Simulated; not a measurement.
# CH4, r2SCAN: a self-consistent calculation at fixed positions

Program: an electronic-structure code (development build), plane waves with its own PAW datasets. The system is an isolated atom, molecule or cluster in a periodic box.

## Input

Lengths are in Å, energies in eV and positions fractional. Keys for the starting density, mixing and convergence are left out.

```yaml
crystal:
  lattice:
    - [9.934271, 0.0, 0.0]
    - [0.0, 9.883446, 0.0]
    - [0.0, 0.0, 9.820171]
  atoms:
    - { symbol: C, position: [0.498158698, 0.500110164, 0.491772227] }
    - { symbol: H, position: [0.526041903, 0.422232958, 0.575046475] }
    - { symbol: H, position: [0.420072739, 0.443349343, 0.424953525] }
    - { symbol: H, position: [0.579927261, 0.526682766, 0.437413696] }
    - { symbol: H, position: [0.444977779, 0.577767042, 0.545374981] }
kpoints:
  mp_grid: { grid: [1, 1, 1], shift: [0.0, 0.0, 0.0] }
magnetization:
  spin_polarized: false
scf:
  occupations: { method: fermi_dirac }
  lower_state_search: "off"
hamiltonian:
  pseudopotentials: { kind: paw }
  xc: r2scan
basis:
  ecutwfc: 500
```

## Result

- Free energy: -316.3763 eV per cell, -63.2753 eV per atom (its zero depends on the PAW datasets)
- Energy extrapolated to zero smearing: -316.3763 eV per cell
- Valence electrons: 8
- k-points at the start of the run: 1
- Spin: not polarised

Electrons near each atom are the smooth valence density's integral over a sphere (radii in Å: C 1.06, H 0.66). The spheres may overlap, only waves up to 11 Å⁻¹ are summed, and the values aren't ionic charges.

| Atom | Electrons |
|---|---|
| C 1 | 4.58 |
| H 2 | 0.80 |
| H 3 | 0.80 |
| H 4 | 0.98 |
| H 5 | 0.90 |

Long-wave Fourier components of the smooth valence density, as its integral over the cell times exp(-iG·r), in electrons:

| h k l | d, Å | Re | Im |
|---|---|---|---|
| 1 0 0 | 9.934 | -7.36 | -0.21 |
| 0 1 0 | 9.883 | -7.36 | -0.17 |
| 0 0 1 | 9.820 | -7.33 | -0.30 |
| 1 1 0 | 7.007 | 6.77 | 0.33 |
| 1 -1 0 | 7.007 | 6.78 | 0.00 |
| 1 0 1 | 6.984 | 6.73 | 0.41 |
| 1 0 -1 | 6.984 | 6.78 | -0.03 |
| 0 1 1 | 6.966 | 6.74 | 0.44 |
| 0 1 -1 | 6.966 | 6.76 | -0.21 |
| 1 1 1 | 5.704 | -6.21 | -0.37 |
| 1 1 -1 | 5.704 | -6.24 | -0.15 |
| 1 -1 1 | 5.704 | -6.21 | -0.43 |
| 1 -1 -1 | 5.704 | -6.25 | 0.35 |
| 2 0 0 | 4.967 | 5.73 | 0.34 |

This state isn't known to be the ground state.
